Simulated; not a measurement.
# Ba2PdO3, HSE06: a self-consistent calculation at fixed positions

Program: an electronic-structure code (development build), plane waves with its own PAW datasets. The cell is strained, with displaced atoms. It was generated, and needn't be a real material.

## Input

Lengths are in Å, energies in eV and positions fractional. Keys for the starting density, mixing and convergence are left out.

```yaml
crystal:
  lattice:
    - [-0.002227, -0.000749, 3.890453]
    - [-0.00084, -4.140405, 0.000797]
    - [6.760091, 2.07195, -1.949495]
  atoms:
    - { symbol: Ba, position: [0.367919, 0.354358, 0.703403] }
    - { symbol: Ba, position: [0.661389, 0.670823, 0.292318] }
    - { symbol: Pd, position: [0.008941, 0.979672, 0.007108], spin: 1.0 }
    - { symbol: O, position: [0.987975, 0.504157, 0.992984] }
    - { symbol: O, position: [0.149493, 0.146092, 0.308502] }
    - { symbol: O, position: [0.85403, 0.861275, 0.710627] }
kpoints:
  mp_grid: { grid: [3, 3, 2], shift: [0, 0, 0] }
magnetization:
  spin_polarized: true
scf:
  occupations: { method: fermi_dirac }
hamiltonian:
  pseudopotentials: { kind: paw }
  xc: hse06
basis:
  ecutwfc: 420
```

## Result

The hybrid ran on the mesh above. Its free energy and density were then corrected to a 5×5×3 mesh, by adding the change that a PBE run showed between the two meshes.

- Free energy: -20589.9525 eV per cell, -3431.6588 eV per atom (its zero depends on the PAW datasets)
- Valence electrons: 56
- k-points at the start of the run: 10
- Spin: collinear, with every site's spin moment under 0.01 μB

Electrons near each atom are the smooth valence density's integral over a sphere (radii in Å: Ba 1.40, Pd 1.40, O 0.95). The spheres may overlap, only waves up to 11 Å⁻¹ are summed, and the values aren't ionic charges.

| Atom | Electrons |
|---|---|
| Ba 1 | 7.39 |
| Ba 2 | 7.38 |
| Pd 3 | 17.59 |
| O 4 | 5.69 |
| O 5 | 5.65 |
| O 6 | 5.64 |

Long-wave Fourier components of the smooth valence density, as its integral over the cell times exp(-iG·r), in electrons:

| h k l | d, Å | Re | Im |
|---|---|---|---|
| 0 0 1 | 6.759 | 14.3 | -0.30 |
| 0 1 -1 | 3.959 | 7.41 | 3.61 |
| 0 1 0 | 3.958 | 9.37 | 2.18 |
| 1 0 -1 | 3.740 | 18.6 | 0.92 |
| 1 0 0 | 3.737 | 18.7 | 0.09 |
| 0 0 2 | 3.379 | 2.18 | 0.05 |
| 0 1 -2 | 3.049 | 4.43 | 1.54 |
| 0 1 1 | 3.048 | 5.26 | 1.17 |
| 1 0 -2 | 2.946 | 13.4 | -1.34 |
| 1 0 1 | 2.943 | 13.3 | -0.48 |
| 1 1 -1 | 2.836 | 21.4 | 0.36 |
| 1 -1 0 | 2.835 | 21.4 | -2.44 |
| 1 1 -2 | 2.616 | 1.93 | 1.75 |
| 1 -1 -1 | 2.615 | 1.96 | -1.76 |

This state isn't known to be the ground state.
